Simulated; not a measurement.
# Pb2Fe4O8, a composed functional: a self-consistent calculation at fixed positions

Program: an electronic-structure code (development build), plane waves with its own PAW datasets. The cell is a known structure type with other elements put in, at an estimated volume. It was generated, and needn't be a real material.

## Input

Lengths are in Å, energies in eV and positions fractional. Keys for the starting density, mixing and convergence are left out.

```yaml
crystal:
  lattice:
    - [-8.409035, 0.0, 0.0]
    - [0.0, 0.0, 5.040649]
    - [0.0, 4.590271, 2.520324]
  atoms:
    - { symbol: Pb, position: [0.75, 0.9704, 0.0598] }
    - { symbol: Pb, position: [0.25, 0.0302, 0.9402] }
    - { symbol: Fe, position: [0.9459, 0.361, 0.3434] }
    - { symbol: Fe, position: [0.0541, 0.7044, 0.6566] }
    - { symbol: Fe, position: [0.5541, 0.361, 0.3434] }
    - { symbol: Fe, position: [0.4459, 0.7044, 0.6566] }
    - { symbol: O, position: [0.9436, 0.9969, 0.3816] }
    - { symbol: O, position: [0.0564, 0.3785, 0.6184] }
    - { symbol: O, position: [0.5564, 0.9969, 0.3816] }
    - { symbol: O, position: [0.4436, 0.3785, 0.6184] }
    - { symbol: O, position: [0.0, 0.6412, 0.0] }
    - { symbol: O, position: [0.5, 0.6412, 0.0] }
    - { symbol: O, position: [0.75, 0.4678, 0.3698] }
    - { symbol: O, position: [0.25, 0.8376, 0.6302] }
kpoints:
  mp_grid: { grid: [2, 4, 4], shift: [0.0, 0.0, 0.5] }
magnetization:
  spin_polarized: false
scf:
  occupations: { method: fermi_dirac, width: 0.0643 }
  lower_state_search: "off"
hamiltonian:
  pseudopotentials: { kind: paw }
  xc:
    exchange: { pbe: { weight: 1.0, kappa: 1.17, mu: 0.1635 } }
    correlation: pbe
basis:
  ecutwfc: 420
```

## Result

- Free energy: -45978.8088 eV per cell, -3284.2006 eV per atom (its zero depends on the PAW datasets)
- Energy extrapolated to zero smearing: -45978.7238 eV per cell
- Valence electrons: 140
- k-points at the start of the run: 12
- Spin: not polarised

Electrons near each atom are the smooth valence density's integral over a sphere (radii in Å: Pb 1.40, Fe 1.40, O 0.95). The spheres may overlap, only waves up to 11 Å⁻¹ are summed, and the values aren't ionic charges.

| Atom | Electrons |
|---|---|
| Pb 1 | 11.89 |
| Pb 2 | 11.89 |
| Fe 3 | 17.79 |
| Fe 4 | 17.79 |
| Fe 5 | 17.79 |
| Fe 6 | 17.79 |
| O 7 | 5.76 |
| O 8 | 5.76 |
| O 9 | 5.76 |
| O 10 | 5.76 |
| O 11 | 5.76 |
| O 12 | 5.76 |
| O 13 | 5.77 |
| O 14 | 5.77 |

Long-wave Fourier components of the smooth valence density, as its integral over the cell times exp(-iG·r), in electrons:

| h k l | d, Å | Re | Im |
|---|---|---|---|
| 0 0 1 | 4.590 | -23.2 | 0.00 |
| 0 1 0 | 4.418 | -11.1 | 9.61 |
| 0 1 1 | 4.418 | -11.1 | 9.61 |
| 2 0 0 | 4.205 | 37.2 | 0.00 |
| 1 0 1 | 4.029 | 33.5 | 0.00 |
| 1 0 -1 | 4.029 | -33.5 | 0.00 |
| 1 1 0 | 3.911 | 14.2 | -4.62 |
| 1 1 1 | 3.911 | -14.2 | 4.62 |
| 1 -1 0 | 3.911 | -14.2 | -4.62 |
| 1 -1 -1 | 3.911 | 14.2 | 4.62 |
| 2 0 1 | 3.100 | -29.0 | 0.00 |
| 2 0 -1 | 3.100 | -29.0 | 0.00 |
| 2 1 0 | 3.046 | -33.0 | 2.89 |
| 2 1 1 | 3.046 | -33.0 | 2.89 |

This state isn't known to be the ground state.
